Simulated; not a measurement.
# BaYb2NiO5, PBE: a self-consistent calculation at fixed positions

Program: an electronic-structure code (development build), plane waves with its own PAW datasets. The cell is strained, with displaced atoms. It was generated, and needn't be a real material.

## Input

Lengths are in Å, energies in eV and positions fractional. Keys for the starting density, mixing and convergence are left out.

```yaml
crystal:
  lattice:
    - [0.043822, 5.766285, 0.081835]
    - [3.771684, 0.028757, 0.005203]
    - [1.900085, 2.818363, -5.483637]
  atoms:
    - { symbol: Ba, position: [0.491423, 0.508041, 0.003506] }
    - { symbol: Yb, position: [0.196782, 0.696863, 0.592072] }
    - { symbol: Yb, position: [0.788572, 0.307323, 0.407075] }
    - { symbol: Ni, position: [0.997407, 0.982763, 0.000134] }
    - { symbol: O, position: [0.387189, 0.13387, 0.69823] }
    - { symbol: O, position: [0.917347, 0.145373, 0.695363] }
    - { symbol: O, position: [0.612751, 0.859778, 0.301722] }
    - { symbol: O, position: [0.086618, 0.844472, 0.305859] }
    - { symbol: O, position: [0.998863, 0.500721, 0.989936] }
kpoints:
  mp_grid: { grid: [4, 5, 3], shift: [0.0, 0.0, 0.0] }
magnetization:
  spin_polarized: false
scf:
  occupations: { method: fermi_dirac }
  lower_state_search: "off"
hamiltonian:
  pseudopotentials: { kind: paw }
  xc: pbe
basis:
  ecutwfc: 420
```

## Result

- Free energy: -42225.2595 eV per cell, -4691.6955 eV per atom (its zero depends on the PAW datasets)
- Energy extrapolated to zero smearing: -42225.0106 eV per cell
- Valence electrons: 106
- k-points at the start of the run: 31
- Spin: not polarised

Electrons near each atom are the smooth valence density's integral over a sphere (radii in Å: Ba 1.40, Yb 1.40, Ni 1.38, O 0.95). The spheres may overlap, only waves up to 11 Å⁻¹ are summed, and the values aren't ionic charges.

| Atom | Electrons |
|---|---|
| Ba 1 | 7.38 |
| Yb 2 | 22.29 |
| Yb 3 | 22.22 |
| Ni 4 | 18.07 |
| O 5 | 5.65 |
| O 6 | 5.66 |
| O 7 | 5.65 |
| O 8 | 5.66 |
| O 9 | 5.78 |

Long-wave Fourier components of the smooth valence density, as its integral over the cell times exp(-iG·r), in electrons:

| h k l | d, Å | Re | Im |
|---|---|---|---|
| 0 0 1 | 5.526 | -13.5 | 0.11 |
| 1 0 0 | 5.171 | 27.8 | 0.36 |
| 1 0 1 | 5.052 | 27.8 | 1.14 |
| 0 1 0 | 3.572 | 5.06 | 2.31 |
| 0 1 1 | 3.567 | 7.33 | 1.94 |
| 1 1 1 | 3.178 | -18.9 | 0.16 |
| 1 0 -1 | 3.145 | -12.9 | -1.43 |
| 1 -1 0 | 3.134 | -20.1 | -2.96 |
| 1 0 2 | 3.065 | -12.1 | -0.47 |
| 2 0 1 | 2.882 | 35.1 | 4.30 |
| 1 1 0 | 2.776 | 36.1 | 2.43 |
| 0 0 2 | 2.763 | 19.1 | 0.51 |
| 1 -1 -1 | 2.742 | 37.9 | 0.76 |
| 1 1 2 | 2.734 | 37.5 | 2.00 |

This state isn't known to be the ground state.
